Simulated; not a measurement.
# HgCl6, a composed functional: a self-consistent calculation at fixed positions

Program: an electronic-structure code (development build), plane waves with its own PAW datasets. The system is an isolated atom, molecule or cluster in a periodic box.

## Input

Lengths are in Å, energies in eV and positions fractional. Keys for the starting density, mixing and convergence are left out.

```yaml
crystal:
  lattice:
    - [13.215809, 0.0, 0.0]
    - [0.0, 13.215809, 0.0]
    - [0.0, 0.0, 13.215809]
  atoms:
    - { symbol: Hg, position: [0.5, 0.5, 0.5], spin: 2.0 }
    - { symbol: Cl, position: [0.664886076, 0.5, 0.5] }
    - { symbol: Cl, position: [0.5, 0.664886076, 0.5] }
    - { symbol: Cl, position: [0.335113924, 0.5, 0.5] }
    - { symbol: Cl, position: [0.5, 0.335113924, 0.5] }
    - { symbol: Cl, position: [0.5, 0.5, 0.664886076] }
    - { symbol: Cl, position: [0.5, 0.5, 0.335113924] }
kpoints:
  mp_grid: { grid: [1, 1, 1], shift: [0, 0, 0] }
magnetization:
  spin_polarized: true
scf:
  occupations: { method: gaussian, width: 0.0258 }
hamiltonian:
  pseudopotentials: { kind: paw }
  xc:
    exchange: pbe
    correlation: pbe
    exx: { coeff: 0.114, omega: 0.187 }
basis:
  ecutwfc: 420
```

## Result

- Free energy: -20289.2560 eV per cell, -2898.4651 eV per atom (its zero depends on the PAW datasets)
- Energy extrapolated to zero smearing: -20289.2560 eV per cell
- Valence electrons: 62
- k-points at the start of the run: 1
- Spin: collinear, with every site's spin moment under 0.01 μB

Electrons near each atom are the smooth valence density's integral over a sphere (radii in Å: Hg 1.40, Cl 1.28). The spheres may overlap, only waves up to 11 Å⁻¹ are summed, and the values aren't ionic charges.

| Atom | Electrons |
|---|---|
| Hg 1 | 19.70 |
| Cl 2 | 6.27 |
| Cl 3 | 6.27 |
| Cl 4 | 6.27 |
| Cl 5 | 6.27 |
| Cl 6 | 6.27 |
| Cl 7 | 6.27 |

Long-wave Fourier components of the smooth valence density, as its integral over the cell times exp(-iG·r), in electrons:

| h k l | d, Å | Re | Im |
|---|---|---|---|
| 0 0 1 | 13.216 | -53.2 | 0.00 |
| 0 1 0 | 13.216 | -53.2 | 0.00 |
| 1 0 0 | 13.216 | -53.2 | 0.00 |
| 0 1 1 | 9.345 | 45.0 | 0.00 |
| 0 1 -1 | 9.345 | 45.0 | 0.00 |
| 1 0 1 | 9.345 | 45.0 | 0.00 |
| 1 0 -1 | 9.345 | 45.0 | 0.00 |
| 1 1 0 | 9.345 | 45.0 | 0.00 |
| 1 -1 0 | 9.345 | 45.0 | 0.00 |
| 1 1 1 | 7.630 | -37.4 | 0.00 |
| 1 1 -1 | 7.630 | -37.4 | 0.00 |
| 1 -1 1 | 7.630 | -37.4 | 0.00 |
| 1 -1 -1 | 7.630 | -37.4 | 0.00 |
| 0 0 2 | 6.608 | 35.9 | 0.00 |

This state isn't known to be the ground state.
